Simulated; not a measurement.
# SrHGeSi, r2SCAN: a self-consistent calculation at fixed positions

Program: an electronic-structure code (development build), plane waves with its own PAW datasets. The cell is a known structure type with other elements put in, at an estimated volume. It was generated, and needn't be a real material.

## Input

Lengths are in Å, energies in eV and positions fractional. Keys for the starting density, mixing and convergence are left out.

```yaml
crystal:
  lattice:
    - [4.169482, 0.0, 0.0]
    - [-2.084741, 3.610881, 0.0]
    - [0.0, 0.0, 4.907172]
  atoms:
    - { symbol: Sr, position: [0.0, 0.0, 0.0] }
    - { symbol: H, position: [0.6667, 0.3333, 0.9056] }
    - { symbol: Ge, position: [0.3333, 0.6667, 0.4402] }
    - { symbol: Si, position: [0.6667, 0.3333, 0.5585] }
kpoints:
  mp_grid: { grid: [5, 5, 4], shift: [0.0, 0.0, 0.5] }
magnetization:
  spin_polarized: false
scf:
  occupations: { method: fermi_dirac }
  lower_state_search: "off"
hamiltonian:
  pseudopotentials: { kind: paw }
  xc: r2scan
basis:
  ecutwfc: 500
```

## Result

- Free energy: -8514.2570 eV per cell, -2128.5642 eV per atom (its zero depends on the PAW datasets)
- Energy extrapolated to zero smearing: -8514.2323 eV per cell
- Valence electrons: 29
- k-points at the start of the run: 30
- Spin: not polarised

Electrons near each atom are the smooth valence density's integral over a sphere (radii in Å: Sr 1.40, H 0.66, Ge 1.40, Si 1.40). The spheres may overlap, only waves up to 11 Å⁻¹ are summed, and the values aren't ionic charges.

| Atom | Electrons |
|---|---|
| Sr 1 | 8.07 |
| H 2 | 0.70 |
| Ge 3 | 13.14 |
| Si 4 | 3.46 |

Long-wave Fourier components of the smooth valence density, as its integral over the cell times exp(-iG·r), in electrons:

| h k l | d, Å | Re | Im |
|---|---|---|---|
| 0 0 1 | 4.907 | -5.70 | -3.05 |
| 1 0 0 | 3.611 | -0.97 | -7.19 |
| 0 1 0 | 3.611 | -0.97 | 7.19 |
| 1 -1 0 | 3.611 | -0.98 | 7.19 |
| 0 1 1 | 2.908 | 12.7 | -5.97 |
| 0 1 -1 | 2.908 | 5.34 | -8.82 |
| 1 0 1 | 2.908 | 5.34 | 8.82 |
| 1 0 -1 | 2.908 | 12.7 | 5.97 |
| 1 -1 1 | 2.908 | 12.7 | -5.97 |
| 1 -1 -1 | 2.908 | 5.34 | -8.82 |
| 0 0 2 | 2.454 | 10.2 | 5.98 |
| 1 1 0 | 2.085 | 10.7 | 0.00 |
| 2 -1 0 | 2.085 | 10.7 | 0.00 |
| 1 -2 0 | 2.085 | 10.7 | 0.00 |

This state isn't known to be the ground state.
